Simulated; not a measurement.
# Y2PdO3, a composed functional: a self-consistent calculation at fixed positions

Program: an electronic-structure code (development build), plane waves with its own PAW datasets. The cell is a known structure type with other elements put in, then strained and with its atoms displaced. It was generated, and needn't be a real material.

## Input

Lengths are in Å, energies in eV and positions fractional. Keys for the starting density, mixing and convergence are left out.

```yaml
crystal:
  lattice:
    - [-0.000909, 3.388305, 0.010311]
    - [3.794623, -0.001019, -0.014013]
    - [1.919518, 1.674965, -6.164929]
  atoms:
    - { symbol: "Y", position: [0.336163, 0.331462, 0.299739] }
    - { symbol: "Y", position: [0.687959, 0.607136, 0.712121] }
    - { symbol: Pd, position: [0.995778, 0.032317, 0.974622], spin: 1.0 }
    - { symbol: O, position: [0.029317, 0.496836, 0.988308] }
    - { symbol: O, position: [0.118345, 0.142038, 0.693254] }
    - { symbol: O, position: [0.840625, 0.846969, 0.324248] }
kpoints:
  mp_grid: { grid: [3, 3, 2], shift: [0, 0, 0] }
magnetization:
  spin_polarized: true
scf:
  occupations: { method: fermi_dirac, width: 0.1228 }
hamiltonian:
  pseudopotentials: { kind: paw }
  xc:
    exchange: pbe
    correlation: pbe
    exx: { coeff: 0.402, omega: 0.21 }
basis:
  ecutwfc: 420
```

## Result

The hybrid ran on the mesh above. Its free energy and density were then corrected to a 6×5×3 mesh, by adding the change that a PBE run showed between the two meshes.

- Free energy: -16386.3679 eV per cell, -2731.0613 eV per atom (its zero depends on the PAW datasets)
- Valence electrons: 58
- k-points at the start of the run: 10
- Spin: collinear
- Total spin moment of the cell: about 0.2 μB

Electrons near each atom are the smooth valence density's integral over a sphere (radii in Å: Y 1.40, Pd 1.40, O 0.95). The spheres may overlap, only waves up to 11 Å⁻¹ are summed, and the values aren't ionic charges. The spin moments are the program's own, from other spheres that don't overlap.

| Atom | Electrons | Spin moment, μB |
|---|---|---|
| Y 1 | 8.81 | 0.04 |
| Y 2 | 8.96 | 0.03 |
| Pd 3 | 18.74 | 0.01 |
| O 4 | 5.92 | 0.00 |
| O 5 | 5.91 | 0.00 |
| O 6 | 5.69 | 0.00 |

Long-wave Fourier components of the smooth valence density, as its integral over the cell times exp(-iG·r), in electrons:

| h k l | d, Å | Re | Im |
|---|---|---|---|
| 0 0 1 | 6.163 | 12.2 | 3.38 |
| 0 1 1 | 3.634 | 6.26 | -2.28 |
| 0 1 0 | 3.619 | 5.97 | -4.10 |
| 1 0 0 | 3.272 | 17.9 | 0.69 |
| 1 0 1 | 3.262 | 12.5 | 3.02 |
| 0 0 2 | 3.081 | 0.56 | 5.86 |
| 0 1 2 | 2.798 | 7.36 | 2.32 |
| 0 1 -1 | 2.777 | 6.15 | -2.40 |
| 1 0 -1 | 2.622 | 15.1 | -4.17 |
| 1 0 2 | 2.606 | 12.9 | 2.01 |
| 1 -1 0 | 2.528 | 21.5 | 1.65 |
| 1 1 1 | 2.527 | 22.0 | 1.74 |
| 1 -1 -1 | 2.347 | -0.67 | 2.10 |
| 1 1 2 | 2.338 | 0.04 | 1.15 |

This state isn't known to be the ground state.
